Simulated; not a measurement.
# Ni2Cr2O8, a composed functional: a self-consistent calculation at fixed positions

Program: an electronic-structure code (development build), plane waves with its own PAW datasets. The cell is a known structure type with other elements put in, then strained and with its atoms displaced. It was generated, and needn't be a real material.

## Input

Lengths are in Å, energies in eV and positions fractional. Keys for the starting density, mixing and convergence are left out.

```yaml
crystal:
  lattice:
    - [2.693989, 4.087135, 0.012776]
    - [2.661423, -4.065618, 0.003938]
    - [-0.019507, -0.006815, -6.243874]
  atoms:
    - { symbol: Ni, position: [0.998686, 0.000381, 0.004703] }
    - { symbol: Ni, position: [0.005069, 0.00492, 0.509363] }
    - { symbol: Cr, position: [0.365975, 0.642133, 0.745261] }
    - { symbol: Cr, position: [0.642499, 0.364044, 0.254276] }
    - { symbol: O, position: [0.246742, 0.755529, 0.966374] }
    - { symbol: O, position: [0.743892, 0.256026, 0.465948] }
    - { symbol: O, position: [0.735493, 0.237382, 0.047738] }
    - { symbol: O, position: [0.247508, 0.745286, 0.538729] }
    - { symbol: O, position: [0.724197, 0.776644, 0.74735] }
    - { symbol: O, position: [0.274075, 0.221386, 0.249761] }
    - { symbol: O, position: [0.780078, 0.715946, 0.237777] }
    - { symbol: O, position: [0.232611, 0.283977, 0.753684] }
kpoints:
  mp_grid: { grid: [4, 4, 3], shift: [0.0, 0.0, 0.5] }
magnetization:
  spin_polarized: false
scf:
  occupations: { method: fermi_dirac }
  lower_state_search: "off"
hamiltonian:
  pseudopotentials: { kind: paw }
  xc:
    exchange: { pbe: { weight: 1.0, kappa: 0.959, mu: 0.1737 } }
    correlation: { pbe: { weight: 1.0, beta: 0.0704 } }
basis:
  ecutwfc: 420
```

## Result

- Free energy: -22875.5228 eV per cell, -1906.2936 eV per atom (its zero depends on the PAW datasets)
- Energy extrapolated to zero smearing: -22875.3513 eV per cell
- Valence electrons: 112
- k-points at the start of the run: 26
- Spin: not polarised

Electrons near each atom are the smooth valence density's integral over a sphere (radii in Å: Ni 1.38, Cr 1.40, O 0.95). The spheres may overlap, only waves up to 11 Å⁻¹ are summed, and the values aren't ionic charges.

| Atom | Electrons |
|---|---|
| Ni 1 | 17.67 |
| Ni 2 | 17.54 |
| Cr 3 | 17.45 |
| Cr 4 | 17.83 |
| O 5 | 5.64 |
| O 6 | 5.75 |
| O 7 | 5.75 |
| O 8 | 5.75 |
| O 9 | 5.78 |
| O 10 | 5.73 |
| O 11 | 5.83 |
| O 12 | 5.79 |

Long-wave Fourier components of the smooth valence density, as the integral over the cell of the density times exp(-iG·r), in electrons:

| h k l | d, Å | Re | Im |
|---|---|---|---|
| 0 0 1 | 6.244 | -0.27 | 0.16 |
| 1 0 0 | 4.492 | 15.9 | -0.11 |
| 0 1 0 | 4.460 | 16.4 | -0.21 |
| 1 -1 0 | 4.076 | 25.1 | -0.89 |
| 1 0 -1 | 3.658 | -20.1 | 0.79 |
| 0 1 -1 | 3.636 | 21.5 | 0.14 |
| 1 0 1 | 3.636 | 20.5 | 0.38 |
| 0 1 1 | 3.622 | -19.3 | 1.32 |
| 1 -1 -1 | 3.417 | 26.5 | -1.00 |
| 1 -1 1 | 3.410 | -25.4 | 0.94 |
| 0 0 2 | 3.122 | 6.24 | -4.07 |
| 1 1 0 | 2.678 | 42.2 | -0.47 |
| 1 0 -2 | 2.571 | 34.8 | 1.34 |
| 0 1 -2 | 2.562 | 34.6 | 1.89 |

This state isn't known to be the ground state. Spin polarisation was switched off, and a magnetic state may lie much lower.
